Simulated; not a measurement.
# Mg2Si2CeCo3YbGa2, r2SCAN +U: a self-consistent calculation at fixed positions

Program: an electronic-structure code (development build), plane waves with its own PAW datasets. The cell is a stack of two films. It was generated, and needn't be a real material.

## Input

Lengths are in Å, energies in eV and positions fractional. Keys for the starting density, mixing and convergence are left out.

```yaml
crystal:
  lattice:
    - [3.873756, -0.027917, 0.015256]
    - [0.04147, -5.62156, -0.016474]
    - [0.039603, 0.02879, 10.047283]
  atoms:
    - { symbol: Mg, position: [0.419725, 0.363796, 0.379089] }
    - { symbol: Mg, position: [0.98733, 0.42202, 0.095877] }
    - { symbol: Si, position: [0.013506, 0.13963, 0.387564] }
    - { symbol: Si, position: [0.932578, 0.647533, 0.376153] }
    - { symbol: Ce, position: [0.463083, 0.872672, 0.128382] }
    - { symbol: Co, position: [0.876086, 0.23676, 0.815473] }
    - { symbol: Co, position: [0.865152, 0.727876, 0.832554] }
    - { symbol: Co, position: [0.877413, 0.99316, 0.618825] }
    - { symbol: Yb, position: [0.442506, 0.481645, 0.629412] }
    - { symbol: Ga, position: [0.341433, 0.928308, 0.761845] }
    - { symbol: Ga, position: [0.27291, 0.498006, 0.902234] }
kpoints:
  mp_grid: { grid: [5, 3, 2], shift: [0.0, 0.0, 0.0] }
magnetization:
  spin_polarized: false
scf:
  occupations: { method: fermi_dirac }
hamiltonian:
  pseudopotentials: { kind: paw }
  xc: r2scan
  hubbard:
    projectors: all-electron-ortho-atomic
    sites:
      - { species: Ce, l: f, u_eff: 4.71 }
      - { species: Co, l: d, u_eff: 4.8 }
      - { species: Yb, l: f, u_eff: 4.74 }
basis:
  ecutwfc: 500
```

## Result

- Free energy: -48484.0727 eV per cell, -4407.6430 eV per atom (its zero depends on the PAW datasets)
- Energy extrapolated to zero smearing: -48483.9218 eV per cell
- Valence electrons: 141
- k-points at the start of the run: 16
- Spin: not polarised

Electrons near each atom are the smooth valence density's integral over a sphere (radii in Å: Mg 1.40, Si 1.40, Ce 1.40, Co 1.39, Yb 1.40, Ga 1.40). The spheres may overlap, only waves up to 11 Å⁻¹ are summed, and the values aren't ionic charges.

| Atom | Electrons |
|---|---|
| Mg 1 | 9.63 |
| Mg 2 | 9.00 |
| Si 3 | 3.39 |
| Si 4 | 3.18 |
| Ce 5 | 9.22 |
| Co 6 | 16.58 |
| Co 7 | 16.94 |
| Co 8 | 16.55 |
| Yb 9 | 22.15 |
| Ga 10 | 12.36 |
| Ga 11 | 12.47 |

Eigenvalues of the Hubbard occupation matrices (for one spin):

- Ce 5 4f: 0.00 0.00 0.00 0.00 0.01 0.01 0.49
- Co 6 3d: 0.31 0.86 0.91 0.94 0.96
- Co 7 3d: 0.55 0.79 0.88 0.90 0.94
- Co 8 3d: 0.27 0.88 0.91 0.94 0.96
- Yb 9 4f: 0.99 0.99 0.99 0.99 1.00 1.00 1.00

Long-wave Fourier components of the smooth valence density, as its integral over the cell times exp(-iG·r), in electrons:

| h k l | d, Å | Re | Im |
|---|---|---|---|
| 0 0 1 | 10.047 | 1.13 | 52.4 |
| 0 1 0 | 5.621 | -14.8 | -1.33 |
| 0 0 2 | 5.024 | -21.8 | -1.39 |
| 0 1 -1 | 4.918 | 0.54 | 5.69 |
| 0 1 1 | 4.893 | -9.66 | 10.8 |
| 1 0 0 | 3.873 | 3.42 | 0.71 |
| 0 1 -2 | 3.757 | -15.9 | 3.70 |
| 0 1 2 | 3.735 | -9.79 | -11.3 |
| 1 0 1 | 3.624 | 7.76 | 6.96 |
| 1 0 -1 | 3.604 | 24.6 | -7.83 |
| 0 0 3 | 3.349 | -7.96 | -1.67 |
| 1 1 0 | 3.212 | 15.6 | 14.5 |
| 1 -1 0 | 3.168 | 16.4 | 20.0 |
| 1 0 2 | 3.079 | -1.43 | 6.90 |

This state isn't known to be the ground state.
